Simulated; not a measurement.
# S8Tl4Au2P2, a composed functional: a self-consistent calculation at fixed positions

Program: an electronic-structure code (development build), plane waves with its own PAW datasets. The cell is strained, with displaced atoms. It was generated, and needn't be a real material.

## Input

Lengths are in Å, energies in eV and positions fractional. Keys for the starting density, mixing and convergence are left out.

```yaml
crystal:
  lattice:
    - [6.126064, 0.004533, -0.122935]
    - [0.00468, 6.471322, -0.007983]
    - [-0.758504, -0.011412, 9.173391]
  atoms:
    - { symbol: S, position: [0.870821, 0.491643, 0.230019] }
    - { symbol: S, position: [0.129347, 0.992242, 0.780152] }
    - { symbol: S, position: [0.121538, 0.513808, 0.765841] }
    - { symbol: S, position: [0.867611, 0.013236, 0.235483] }
    - { symbol: Tl, position: [0.433094, 0.241614, 0.1556] }
    - { symbol: Tl, position: [0.576106, 0.735555, 0.846964] }
    - { symbol: S, position: [0.31397, 0.253918, 0.510064] }
    - { symbol: S, position: [0.699194, 0.76346, 0.48735] }
    - { symbol: Au, position: [0.991687, 0.494111, 0.003332] }
    - { symbol: Au, position: [0.018911, 0.971858, 0.007046] }
    - { symbol: P, position: [0.283386, 0.240062, 0.728197] }
    - { symbol: P, position: [0.718839, 0.744825, 0.269962] }
    - { symbol: Tl, position: [0.78424, 0.252398, 0.543314] }
    - { symbol: Tl, position: [0.211775, 0.752464, 0.455559] }
    - { symbol: S, position: [0.554398, 0.233618, 0.845569] }
    - { symbol: S, position: [0.433276, 0.728578, 0.153141] }
kpoints:
  mp_grid: { grid: [3, 3, 2], shift: [0.0, 0.5, 0.5] }
magnetization:
  spin_polarized: false
scf:
  occupations: { method: fermi_dirac }
  lower_state_search: "off"
hamiltonian:
  pseudopotentials: { kind: paw }
  xc:
    exchange: { pbe: { weight: 1.0, kappa: 0.94, mu: 0.2386 } }
    correlation: lyp
basis:
  ecutwfc: 420
```

## Result

- Free energy: -80991.2838 eV per cell, -5061.9552 eV per atom (its zero depends on the PAW datasets)
- Energy extrapolated to zero smearing: -80991.2837 eV per cell
- Valence electrons: 148
- k-points at the start of the run: 9
- Spin: not polarised

Electrons near each atom are the smooth valence density's integral over a sphere (radii in Å: S 1.32, Tl 1.40, Au 1.40, P 1.39). The spheres may overlap, only waves up to 11 Å⁻¹ are summed, and the values aren't ionic charges.

| Atom | Electrons |
|---|---|
| S 1 | 5.75 |
| S 2 | 5.75 |
| S 3 | 5.51 |
| S 4 | 5.60 |
| Tl 5 | 11.19 |
| Tl 6 | 11.18 |
| S 7 | 5.47 |
| S 8 | 5.49 |
| Au 9 | 17.91 |
| Au 10 | 17.92 |
| P 11 | 6.06 |
| P 12 | 6.08 |
| Tl 13 | 11.20 |
| Tl 14 | 11.19 |
| S 15 | 5.67 |
| S 16 | 5.58 |

Long-wave Fourier components of the smooth valence density, as the integral over the cell of the density times exp(-iG·r), in electrons:

| h k l | d, Å | Re | Im |
|---|---|---|---|
| 0 0 1 | 9.156 | 23.2 | -1.46 |
| 0 1 0 | 6.471 | -0.40 | 2.30 |
| 1 0 0 | 6.095 | 18.1 | -0.46 |
| 1 0 -1 | 5.332 | 12.3 | -0.50 |
| 0 1 -1 | 5.291 | -3.38 | 2.98 |
| 0 1 1 | 5.279 | 2.15 | 1.91 |
| 1 0 1 | 4.850 | 20.9 | -2.03 |
| 0 0 2 | 4.578 | 23.1 | -1.12 |
| 1 1 0 | 4.440 | 0.65 | 0.06 |
| 1 -1 0 | 4.434 | -1.02 | -6.06 |
| 1 1 -1 | 4.120 | -18.1 | -0.69 |
| 1 -1 -1 | 4.110 | 17.5 | -4.88 |
| 1 -1 1 | 3.881 | 5.01 | -4.15 |
| 1 1 1 | 3.880 | -4.07 | -2.15 |

This state isn't known to be the ground state.
